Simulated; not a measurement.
# Pt2K4Cl12, r2SCAN: a self-consistent calculation at fixed positions

Program: an electronic-structure code (development build), plane waves with its own PAW datasets. The cell is disordered. It was generated, and needn't be a real material.

## Input

Lengths are in Å, energies in eV and positions fractional. Keys for the starting density, mixing and convergence are left out.

```yaml
crystal:
  lattice:
    - [8.317038, -0.860508, 0.22615]
    - [-0.980783, 8.178103, -0.57203]
    - [0.179872, 2.745751, 7.019396]
  atoms:
    - { symbol: Pt, position: [0.122266, 0.186873, 0.048117] }
    - { symbol: Pt, position: [0.062968, 0.551302, 0.61022] }
    - { symbol: K, position: [0.500629, 0.885006, 0.399811] }
    - { symbol: K, position: [0.454642, 0.647842, 0.937142] }
    - { symbol: K, position: [0.638118, 0.449737, 0.588113] }
    - { symbol: K, position: [0.932319, 0.698255, 0.958815] }
    - { symbol: Cl, position: [0.11449, 0.892882, 0.363031] }
    - { symbol: Cl, position: [0.245283, 0.28096, 0.675751] }
    - { symbol: Cl, position: [0.799545, 0.983114, 0.087777] }
    - { symbol: Cl, position: [0.75164, 0.09245, 0.626479] }
    - { symbol: Cl, position: [0.839274, 0.306401, 0.940859] }
    - { symbol: Cl, position: [0.309222, 0.982703, 0.711292] }
    - { symbol: Cl, position: [0.69954, 0.292263, 0.25288] }
    - { symbol: Cl, position: [0.362742, 0.228704, 0.373832] }
    - { symbol: Cl, position: [0.036365, 0.040947, 0.593277] }
    - { symbol: Cl, position: [0.288672, 0.517749, 0.358512] }
    - { symbol: Cl, position: [0.270126, 0.911164, 0.061762] }
    - { symbol: Cl, position: [0.557614, 0.068404, 0.902542] }
kpoints:
  mp_grid: { grid: [3, 3, 3], shift: [0.0, 0.5, 0.5] }
magnetization:
  spin_polarized: false
scf:
  occupations: { method: fermi_dirac }
  lower_state_search: "off"
hamiltonian:
  pseudopotentials: { kind: paw }
  xc: r2scan
basis:
  ecutwfc: 500
```

## Result

- Free energy: -44247.7609 eV per cell, -2458.2089 eV per atom (its zero depends on the PAW datasets)
- Energy extrapolated to zero smearing: -44247.4914 eV per cell
- Valence electrons: 156
- k-points at the start of the run: 14
- Spin: not polarised

Electrons near each atom are the smooth valence density's integral over a sphere (radii in Å: Pt 1.40, K 1.40, Cl 1.28). The spheres may overlap, only waves up to 11 Å⁻¹ are summed, and the values aren't ionic charges.

| Atom | Electrons |
|---|---|
| Pt 1 | 16.48 |
| Pt 2 | 16.54 |
| K 3 | 7.82 |
| K 4 | 7.79 |
| K 5 | 7.81 |
| K 6 | 7.81 |
| Cl 7 | 6.07 |
| Cl 8 | 6.14 |
| Cl 9 | 6.19 |
| Cl 10 | 6.09 |
| Cl 11 | 6.12 |
| Cl 12 | 6.16 |
| Cl 13 | 6.13 |
| Cl 14 | 6.14 |
| Cl 15 | 6.08 |
| Cl 16 | 6.17 |
| Cl 17 | 6.14 |
| Cl 18 | 6.14 |

Long-wave Fourier components of the smooth valence density, as the integral over the cell of the density times exp(-iG·r), in electrons:

| h k l | d, Å | Re | Im |
|---|---|---|---|
| 1 0 0 | 8.129 | 13.8 | -20.0 |
| 0 1 0 | 7.671 | 11.4 | -16.5 |
| 0 0 1 | 7.183 | 0.38 | 9.26 |
| 1 -1 0 | 6.380 | -7.64 | 0.20 |
| 0 1 1 | 6.280 | 14.4 | -13.6 |
| 1 0 1 | 5.616 | 2.92 | 13.9 |
| 1 -1 -1 | 5.289 | 9.19 | 16.6 |
| 1 0 -1 | 5.176 | 7.26 | -1.63 |
| 1 1 0 | 5.020 | -2.81 | -5.07 |
| 1 1 1 | 4.702 | -0.82 | -28.3 |
| 0 1 -1 | 4.594 | 15.7 | 5.45 |
| 1 -1 1 | 4.379 | 12.4 | -1.94 |
| 2 0 0 | 4.064 | 0.45 | -15.3 |
| 2 -1 0 | 4.003 | 4.99 | -20.3 |

This state isn't known to be the ground state.
